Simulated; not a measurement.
# LuPt, a composed functional: a self-consistent calculation at fixed positions

Program: an electronic-structure code (development build), plane waves with its own PAW datasets. The cell is a known structure type with other elements put in, then strained and with its atoms displaced. It was generated, and needn't be a real material.

## Input

Lengths are in Å, energies in eV and positions fractional. Keys for the starting density, mixing and convergence are left out.

```yaml
crystal:
  lattice:
    - [3.445816, -0.014632, 0.018656]
    - [-0.014632, 3.275124, 0.118089]
    - [0.018656, 0.118089, 3.433623]
  atoms:
    - { symbol: Lu, position: [0.985082, 0.052863, 0.995799] }
    - { symbol: Pt, position: [0.478045, 0.458993, 0.450026] }
kpoints:
  mp_grid: { grid: [5, 6, 5], shift: [0.0, 0.0, 0.0] }
magnetization:
  spin_polarized: false
scf:
  occupations: { method: tetrahedron }
  lower_state_search: "off"
hamiltonian:
  pseudopotentials: { kind: paw }
  xc: { exchange: { pbe: 0.43, b88: 0.57 }, correlation: lyp }
basis:
  ecutwfc: 420
```

## Result

- Free energy: -27274.9543 eV per cell, -13637.4772 eV per atom (its zero depends on the PAW datasets)
- Valence electrons: 43
- k-points at the start of the run: 76
- Spin: not polarised

Electrons near each atom are the smooth valence density's integral over a sphere (radii in Å: Lu 1.40, Pt 1.40). The spheres may overlap, only waves up to 11 Å⁻¹ are summed, and the values aren't ionic charges.

| Atom | Electrons |
|---|---|
| Lu 1 | 23.10 |
| Pt 2 | 17.16 |

Long-wave Fourier components of the smooth valence density, as its integral over the cell times exp(-iG·r), in electrons:

| h k l | d, Å | Re | Im |
|---|---|---|---|
| 1 0 0 | 3.446 | 6.28 | 0.04 |
| 0 0 1 | 3.427 | 6.85 | -3.32 |
| 0 1 0 | 3.269 | 5.69 | -8.94 |
| 0 1 1 | 2.453 | 21.6 | 0.20 |
| 1 0 1 | 2.444 | 22.7 | 5.58 |
| 1 0 -1 | 2.416 | 23.2 | -0.49 |
| 1 -1 0 | 2.383 | 21.7 | 5.06 |
| 1 1 0 | 2.361 | 21.8 | -0.25 |
| 0 1 -1 | 2.286 | 21.2 | -5.43 |
| 1 1 1 | 2.000 | 7.55 | -6.73 |
| 1 -1 -1 | 1.997 | 5.90 | 7.52 |
| 1 -1 1 | 1.917 | 5.11 | 4.14 |
| 1 1 -1 | 1.893 | 5.79 | -3.56 |
| 2 0 0 | 1.723 | 14.8 | 3.24 |

This state isn't known to be the ground state.
